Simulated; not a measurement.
# Au6In2, PBEsol: a self-consistent calculation at fixed positions

Program: an electronic-structure code (development build), plane waves with its own PAW datasets. The cell is strained, with displaced atoms. It was generated, and needn't be a real material.

## Input

Lengths are in Å, energies in eV and positions fractional. Keys for the starting density, mixing and convergence are left out.

```yaml
crystal:
  lattice:
    - [5.928868, 0.011392, 0.14226]
    - [0.00922, 4.726624, 0.032391]
    - [0.125375, 0.035271, 5.047652]
  atoms:
    - { symbol: Au, position: [0.988084, 0.515593, 0.676404] }
    - { symbol: Au, position: [0.503683, 0.008174, 0.347426] }
    - { symbol: In, position: [0.024588, 0.038988, 0.327776] }
    - { symbol: In, position: [0.477767, 0.464018, 0.659675] }
    - { symbol: Au, position: [0.248831, 0.954273, 0.827882] }
    - { symbol: Au, position: [0.766957, 0.991542, 0.830088] }
    - { symbol: Au, position: [0.741003, 0.514028, 0.187536] }
    - { symbol: Au, position: [0.2443, 0.508464, 0.153456] }
kpoints:
  mp_grid: { grid: [3, 4, 4], shift: [0.0, 0.0, 0.5] }
magnetization:
  spin_polarized: false
scf:
  occupations: { method: fermi_dirac }
  lower_state_search: "off"
hamiltonian:
  pseudopotentials: { kind: paw }
  xc: pbesol
basis:
  ecutwfc: 420
```

## Result

- Free energy: -89094.1376 eV per cell, -11136.7672 eV per atom (its zero depends on the PAW datasets)
- Energy extrapolated to zero smearing: -89094.1053 eV per cell
- Valence electrons: 140
- k-points at the start of the run: 24
- Spin: not polarised

Electrons near each atom are the smooth valence density's integral over a sphere (radii in Å: Au 1.40, In 1.40). The spheres may overlap, only waves up to 11 Å⁻¹ are summed, and the values aren't ionic charges.

| Atom | Electrons |
|---|---|
| Au 1 | 17.93 |
| Au 2 | 17.92 |
| In 3 | 11.55 |
| In 4 | 11.57 |
| Au 5 | 17.99 |
| Au 6 | 17.89 |
| Au 7 | 17.88 |
| Au 8 | 17.96 |

Long-wave Fourier components of the smooth valence density, as its integral over the cell times exp(-iG·r), in electrons:

| h k l | d, Å | Re | Im |
|---|---|---|---|
| 1 0 0 | 5.923 | 1.48 | -1.69 |
| 0 0 1 | 5.043 | 3.53 | 1.00 |
| 0 1 0 | 4.726 | -0.56 | 3.37 |
| 1 0 1 | 3.936 | 3.97 | 8.47 |
| 1 0 -1 | 3.751 | 2.41 | -11.9 |
| 1 1 0 | 3.700 | -6.43 | 1.63 |
| 1 -1 0 | 3.688 | -10.4 | -2.25 |
| 0 1 1 | 3.472 | -5.54 | 13.6 |
| 0 1 -1 | 3.425 | 2.79 | -4.12 |
| 1 1 1 | 3.044 | 0.85 | 4.55 |
| 1 -1 1 | 3.005 | 5.11 | 0.66 |
| 2 0 0 | 2.962 | -8.67 | 1.13 |
| 1 -1 -1 | 2.950 | 2.40 | 6.52 |
| 1 1 -1 | 2.926 | 12.5 | -0.72 |

This state isn't known to be the ground state.
